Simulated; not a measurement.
# Tm2Co2AlC, PBE +U with spin-orbit coupling: a self-consistent calculation at fixed positions

Program: an electronic-structure code (development build), plane waves with its own PAW datasets. The cell is a known structure type with other elements put in, at an estimated volume. It was generated, and needn't be a real material.

## Input

Lengths are in Å, energies in eV and positions fractional. Keys for the starting density, mixing and convergence are left out.

```yaml
crystal:
  lattice:
    - [-2.010019, 2.976912, 4.305307]
    - [4.020039, 0.0, 0.0]
    - [2.010019, 2.976912, -4.305307]
  atoms:
    - { symbol: Tm, position: [0.19019, 0.69019, 0.80981] }
    - { symbol: Tm, position: [0.80981, 0.30981, 0.19019] }
    - { symbol: Co, position: [0.29263, 0.0, 0.29263] }
    - { symbol: Co, position: [0.70737, 0.0, 0.70737] }
    - { symbol: Al, position: [0.5, 0.5, 0.5] }
    - { symbol: C, position: [0.0, 0.0, 0.0] }
kpoints:
  mp_grid: { grid: [4, 5, 4], shift: [0.0, 0.0, 0.0] }
magnetization:
  noncollinear: true
  spin_orbit: true
scf:
  occupations: { method: fermi_dirac, width: 0.0322 }
hamiltonian:
  pseudopotentials: { kind: paw_fr }
  xc: pbe
  hubbard:
    projectors: all-electron-ortho-atomic
    sites: [{ species: Tm, l: f, u_eff: 4.53 }]
basis:
  ecutwfc: 420
```

## Result

- Free energy: -36894.0875 eV per cell, -6149.0146 eV per atom (its zero depends on the PAW datasets)
- Energy extrapolated to zero smearing: -36894.0636 eV per cell
- Valence electrons: 87
- k-points at the start of the run: 27
- Spin: spinor wavefunctions, with every site's spin moment under 0.01 μB

Electrons near each atom are the smooth valence density's integral over a sphere (radii in Å: Tm 1.40, Co 1.39, Al 1.40, C 1.06). The spheres may overlap, only waves up to 11 Å⁻¹ are summed, and the values aren't ionic charges.

| Atom | Electrons |
|---|---|
| Tm 1 | 20.81 |
| Tm 2 | 20.81 |
| Co 3 | 17.40 |
| Co 4 | 17.40 |
| Al 5 | 2.37 |
| C 6 | 4.06 |

Eigenvalues of the Hubbard occupation matrices (spin and orbital together):

- Tm 1 4f: 0.19 0.19 1.00 1.00 1.00 1.00 1.00 1.00 1.00 1.00 1.00 1.00 1.00 1.00
- Tm 2 4f: 0.19 0.19 1.00 1.00 1.00 1.00 1.00 1.00 1.00 1.00 1.00 1.00 1.00 1.00

Long-wave Fourier components of the smooth valence density, as its integral over the cell times exp(-iG·r), in electrons:

| h k l | d, Å | Re | Im |
|---|---|---|---|
| 0 0 1 | 4.897 | 7.83 | 0.00 |
| 1 0 0 | 4.897 | 7.83 | 0.00 |
| 1 0 -1 | 4.305 | 6.73 | 0.00 |
| 0 1 0 | 3.643 | 16.7 | 0.00 |
| 1 -1 -1 | 3.643 | 16.7 | 0.00 |
| 0 1 1 | 3.332 | -36.9 | 0.00 |
| 1 -1 0 | 3.332 | -36.9 | 0.00 |
| 1 0 1 | 2.977 | 12.4 | 0.00 |
| 1 1 0 | 2.635 | 17.2 | 0.00 |
| 0 1 -1 | 2.635 | 17.2 | 0.00 |
| 1 -1 -2 | 2.635 | 17.2 | 0.00 |
| 2 -1 -1 | 2.635 | 17.2 | 0.00 |
| 1 0 -2 | 2.586 | -30.2 | 0.00 |
| 2 0 -1 | 2.586 | -30.2 | 0.00 |

This state isn't known to be the ground state. An open f shell has many self-consistent states, and a run often ends in a higher one.
